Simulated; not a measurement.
# Cu2P2Na4, r2SCAN: a self-consistent calculation at fixed positions

Program: an electronic-structure code (development build), plane waves with its own PAW datasets. The cell is strained, with displaced atoms. It was generated, and needn't be a real material.

## Input

Lengths are in Å, energies in eV and positions fractional. Keys for the starting density, mixing and convergence are left out.

```yaml
crystal:
  lattice:
    - [4.255004, 3.433662, -0.005404]
    - [4.249003, -3.426207, 0.003858]
    - [0.000945, 0.007033, -5.200239]
  atoms:
    - { symbol: Cu, position: [0.469553, 0.488814, 0.013673] }
    - { symbol: Cu, position: [0.461096, 0.533494, 0.470437] }
    - { symbol: P, position: [0.249938, 0.746128, 0.755755] }
    - { symbol: P, position: [0.727236, 0.241502, 0.269801] }
    - { symbol: Na, position: [0.683599, 0.953678, 0.735191] }
    - { symbol: Na, position: [0.292308, 0.022446, 0.248291] }
    - { symbol: Na, position: [0.944159, 0.661968, 0.277357] }
    - { symbol: Na, position: [0.018087, 0.316175, 0.753137] }
kpoints:
  mp_grid: { grid: [4, 4, 4], shift: [0.0, 0.0, 0.5] }
magnetization:
  spin_polarized: false
scf:
  occupations: { method: fermi_dirac }
  lower_state_search: "off"
hamiltonian:
  pseudopotentials: { kind: paw }
  xc: r2scan
basis:
  ecutwfc: 500
```

## Result

- Free energy: -20738.5718 eV per cell, -2592.3215 eV per atom (its zero depends on the PAW datasets)
- Energy extrapolated to zero smearing: -20738.5716 eV per cell
- Valence electrons: 84
- k-points at the start of the run: 32
- Spin: not polarised

Electrons near each atom are the smooth valence density's integral over a sphere (radii in Å: Cu 1.40, P 1.39, Na 1.40). The spheres may overlap, only waves up to 11 Å⁻¹ are summed, and the values aren't ionic charges.

| Atom | Electrons |
|---|---|
| Cu 1 | 18.91 |
| Cu 2 | 19.01 |
| P 3 | 4.93 |
| P 4 | 4.73 |
| Na 5 | 8.31 |
| Na 6 | 8.33 |
| Na 7 | 8.33 |
| Na 8 | 8.31 |

Long-wave Fourier components of the smooth valence density, as the integral over the cell of the density times exp(-iG·r), in electrons:

| h k l | d, Å | Re | Im |
|---|---|---|---|
| 1 0 0 | 5.344 | -24.4 | -6.11 |
| 0 1 0 | 5.335 | -26.0 | 3.06 |
| 0 0 1 | 5.200 | -1.94 | -4.57 |
| 1 1 0 | 4.252 | 21.2 | 2.50 |
| 1 0 1 | 3.731 | -6.90 | 3.26 |
| 0 1 -1 | 3.727 | -5.15 | -9.92 |
| 1 0 -1 | 3.723 | 4.72 | -4.86 |
| 0 1 1 | 3.720 | 4.13 | -0.73 |
| 1 -1 0 | 3.430 | 19.0 | 8.34 |
| 1 1 1 | 3.292 | 0.15 | -1.93 |
| 1 1 -1 | 3.291 | 1.37 | 5.80 |
| 1 -1 1 | 2.867 | -22.4 | -8.11 |
| 1 -1 -1 | 2.860 | 26.2 | 0.36 |
| 2 0 0 | 2.672 | 23.7 | 12.4 |

This state isn't known to be the ground state.
